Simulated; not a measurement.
# TlCS2, Hartree-Fock: a self-consistent calculation at fixed positions

Program: an electronic-structure code (development build), plane waves with its own PAW datasets. The cell is a known structure type with other elements put in, at an estimated volume. It was generated, and needn't be a real material.

## Input

Lengths are in Å, energies in eV and positions fractional. Keys for the starting density, mixing and convergence are left out.

```yaml
crystal:
  lattice:
    - [1.837901, 3.183337, 0.0]
    - [-1.837901, 3.183337, 0.0]
    - [-1.837901, 1.061109, 6.652888]
  atoms:
    - { symbol: Tl, position: [0.0, 0.0, 0.0] }
    - { symbol: C, position: [0.5, 0.0, 0.5] }
    - { symbol: S, position: [0.2345, 0.531, 0.7035] }
    - { symbol: S, position: [0.7655, 0.469, 0.2965] }
kpoints:
  mp_grid: { grid: [3, 4, 2], shift: [0, 0, 0] }
magnetization:
  spin_polarized: false
scf:
  occupations: { method: fermi_dirac, width: 0.0815 }
hamiltonian:
  pseudopotentials: { kind: paw }
  xc: hf
basis:
  ecutwfc: 420
```

## Result

The hybrid ran on the mesh above. Its free energy and density were then corrected to a 6×6×3 mesh, by adding the change that a PBE run showed between the two meshes.

- Free energy: -13323.3665 eV per cell, -3330.8416 eV per atom (its zero depends on the PAW datasets)
- Valence electrons: 29
- k-points at the start of the run: 14
- Spin: not polarised

Electrons near each atom are the smooth valence density's integral over a sphere (radii in Å: Tl 1.40, C 1.06, S 1.32). The spheres may overlap, only waves up to 11 Å⁻¹ are summed, and the values aren't ionic charges.

| Atom | Electrons |
|---|---|
| Tl 1 | 11.11 |
| C 2 | 2.77 |
| S 3 | 5.18 |
| S 4 | 5.18 |

Long-wave Fourier components of the smooth valence density, as its integral over the cell times exp(-iG·r), in electrons:

| h k l | d, Å | Re | Im |
|---|---|---|---|
| 0 0 1 | 6.653 | 4.73 | 0.00 |
| 0 0 2 | 3.326 | 4.57 | 0.00 |
| 0 1 1 | 3.144 | 5.70 | 0.00 |
| 1 0 0 | 3.144 | 5.70 | 0.00 |
| 1 1 0 | 3.144 | 5.69 | 0.00 |
| 0 1 0 | 3.033 | 3.79 | 0.00 |
| 1 1 1 | 3.033 | 3.81 | 0.00 |
| 1 0 -1 | 3.033 | 3.81 | 0.00 |
| 0 1 2 | 2.684 | 11.6 | 0.00 |
| 1 1 -1 | 2.684 | 11.6 | 0.00 |
| 1 0 1 | 2.684 | 11.6 | 0.00 |
| 0 1 -1 | 2.489 | 5.61 | 0.00 |
| 1 1 2 | 2.489 | 5.60 | 0.00 |
| 1 0 -2 | 2.489 | 5.61 | 0.00 |

This state isn't known to be the ground state.
